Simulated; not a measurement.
# Sb2TeSe2, r2SCAN +U: a self-consistent calculation at fixed positions

Program: an electronic-structure code (development build), plane waves with its own PAW datasets. The cell is strained, with displaced atoms. It was generated, and needn't be a real material.

## Input

Lengths are in Å, energies in eV and positions fractional. Keys for the starting density, mixing and convergence are left out.

```yaml
crystal:
  lattice:
    - [2.05095, 3.53118, -0.001479]
    - [-2.027471, 3.517625, -0.004315]
    - [-0.001046, -2.357599, 9.758876]
  atoms:
    - { symbol: Sb, position: [0.379433, 0.39664, 0.16829] }
    - { symbol: Sb, position: [0.595252, 0.599179, 0.796574] }
    - { symbol: Te, position: [0.219949, 0.197882, 0.620433] }
    - { symbol: Se, position: [0.795558, 0.760861, 0.334194] }
    - { symbol: Se, position: [0.988067, 0.002466, 0.981313] }
kpoints:
  mp_grid: { grid: [5, 5, 2], shift: [0.5, 0.5, 0.0] }
magnetization:
  spin_polarized: false
scf:
  occupations: { method: fermi_dirac, width: 0.0966 }
  lower_state_search: "off"
hamiltonian:
  pseudopotentials: { kind: paw }
  xc: r2scan
  hubbard:
    projectors: all-electron-ortho-atomic
    sites: [{ species: Te, l: p, u_eff: 7.27 }]
basis:
  ecutwfc: 500
```

## Result

- Free energy: -30945.9136 eV per cell, -6189.1827 eV per atom (its zero depends on the PAW datasets)
- Energy extrapolated to zero smearing: -30945.9130 eV per cell
- Valence electrons: 78
- k-points at the start of the run: 26
- Spin: not polarised

Electrons near each atom are the smooth valence density's integral over a sphere (radii in Å: Sb 1.40, Te 1.40, Se 1.40). The spheres may overlap, only waves up to 11 Å⁻¹ are summed, and the values aren't ionic charges.

| Atom | Electrons |
|---|---|
| Sb 1 | 12.84 |
| Sb 2 | 12.86 |
| Te 3 | 14.25 |
| Se 4 | 14.85 |
| Se 5 | 15.02 |

Eigenvalues of the Hubbard occupation matrices (for one spin):

- Te 3 5p: 0.73 0.75 0.78

Long-wave Fourier components of the smooth valence density, as the integral over the cell of the density times exp(-iG·r), in electrons:

| h k l | d, Å | Re | Im |
|---|---|---|---|
| 0 0 1 | 9.757 | 7.39 | 0.14 |
| 0 0 2 | 4.878 | -8.48 | -1.39 |
| 1 0 0 | 3.515 | 1.95 | 0.60 |
| 1 1 -1 | 3.500 | 1.54 | -1.89 |
| 0 1 0 | 3.494 | 0.34 | 1.33 |
| 1 0 -1 | 3.441 | -2.95 | 2.66 |
| 1 1 0 | 3.425 | -3.54 | 0.05 |
| 0 1 -1 | 3.424 | -3.71 | -2.30 |
| 0 0 3 | 3.252 | 12.1 | 5.88 |
| 1 0 1 | 3.187 | 8.23 | -0.72 |
| 1 1 -2 | 3.177 | 8.18 | -1.55 |
| 0 1 1 | 3.170 | 8.93 | 1.91 |
| 1 0 -2 | 3.029 | 45.2 | -10.8 |
| 0 1 -2 | 3.019 | 45.9 | -9.75 |

This state isn't known to be the ground state.
